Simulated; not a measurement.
# Ga4P4C, r2SCAN: a self-consistent calculation at fixed positions

Program: an electronic-structure code (development build), plane waves with its own PAW datasets. The cell is a crystal's, with a point defect. It was generated, and needn't be a real material.

## Input

Lengths are in Å, energies in eV and positions fractional. Keys for the starting density, mixing and convergence are left out.

```yaml
crystal:
  lattice:
    - [-2.72178, 5.669652, 2.738454]
    - [2.791016, -2.95848, 5.793453]
    - [2.78602, 2.884254, -0.034615]
  atoms:
    - { symbol: Ga, position: [0.012945, 0.998816, 0.989932] }
    - { symbol: Ga, position: [0.017052, 0.466632, 0.470946] }
    - { symbol: Ga, position: [0.505653, 0.78452, 0.746786] }
    - { symbol: Ga, position: [0.509919, 0.232479, 0.261771] }
    - { symbol: P, position: [0.096352, 0.200459, 0.440371] }
    - { symbol: P, position: [0.093376, 0.701515, 0.01783] }
    - { symbol: P, position: [0.664809, 0.942997, 0.08478] }
    - { symbol: P, position: [0.62585, 0.403809, 0.703871] }
    - { symbol: C, position: [0.762543, 0.163675, 0.721875] }
kpoints:
  mp_grid: { grid: [3, 3, 5], shift: [0.5, 0.0, 0.0] }
magnetization:
  spin_polarized: false
scf:
  occupations: { method: cold, width: 0.1143 }
hamiltonian:
  pseudopotentials: { kind: paw }
  xc: r2scan
total_charge: -2
basis:
  ecutwfc: 500
```

## Result

- Free energy: -18430.2609 eV per cell, -2047.8068 eV per atom (its zero depends on the PAW datasets)
- Energy extrapolated to zero smearing: -18430.2603 eV per cell
- Valence electrons: 78
- k-points at the start of the run: 23
- Spin: not polarised

Electrons near each atom are the smooth valence density's integral over a sphere (radii in Å: Ga 1.40, P 1.39, C 1.06). The spheres may overlap, only waves up to 11 Å⁻¹ are summed, and the values aren't ionic charges.

| Atom | Electrons |
|---|---|
| Ga 1 | 12.42 |
| Ga 2 | 12.45 |
| Ga 3 | 12.19 |
| Ga 4 | 12.24 |
| P 5 | 5.01 |
| P 6 | 4.60 |
| P 7 | 5.02 |
| P 8 | 4.70 |
| C 9 | 3.66 |

Long-wave Fourier components of the smooth valence density, as its integral over the cell times exp(-iG·r), in electrons:

| h k l | d, Å | Re | Im |
|---|---|---|---|
| 0 1 0 | 6.967 | 6.49 | -6.55 |
| 1 0 0 | 6.411 | 1.95 | 4.32 |
| 1 -1 0 | 5.187 | -6.12 | 4.35 |
| 1 1 0 | 4.356 | 0.24 | 1.23 |
| 1 0 1 | 3.845 | -3.41 | -2.15 |
| 0 0 1 | 3.805 | 0.33 | 1.56 |
| 1 -1 1 | 3.488 | -1.12 | -3.66 |
| 0 2 0 | 3.484 | -2.36 | 4.63 |
| 0 1 1 | 3.372 | 3.43 | 9.71 |
| 1 -2 0 | 3.311 | 33.1 | 2.61 |
| 0 1 -1 | 3.307 | 35.2 | 6.28 |
| 1 1 1 | 3.257 | 35.4 | 10.4 |
| 2 0 0 | 3.205 | 35.2 | -12.7 |
| 2 -1 0 | 3.125 | 2.14 | 0.37 |

This state isn't known to be the ground state.
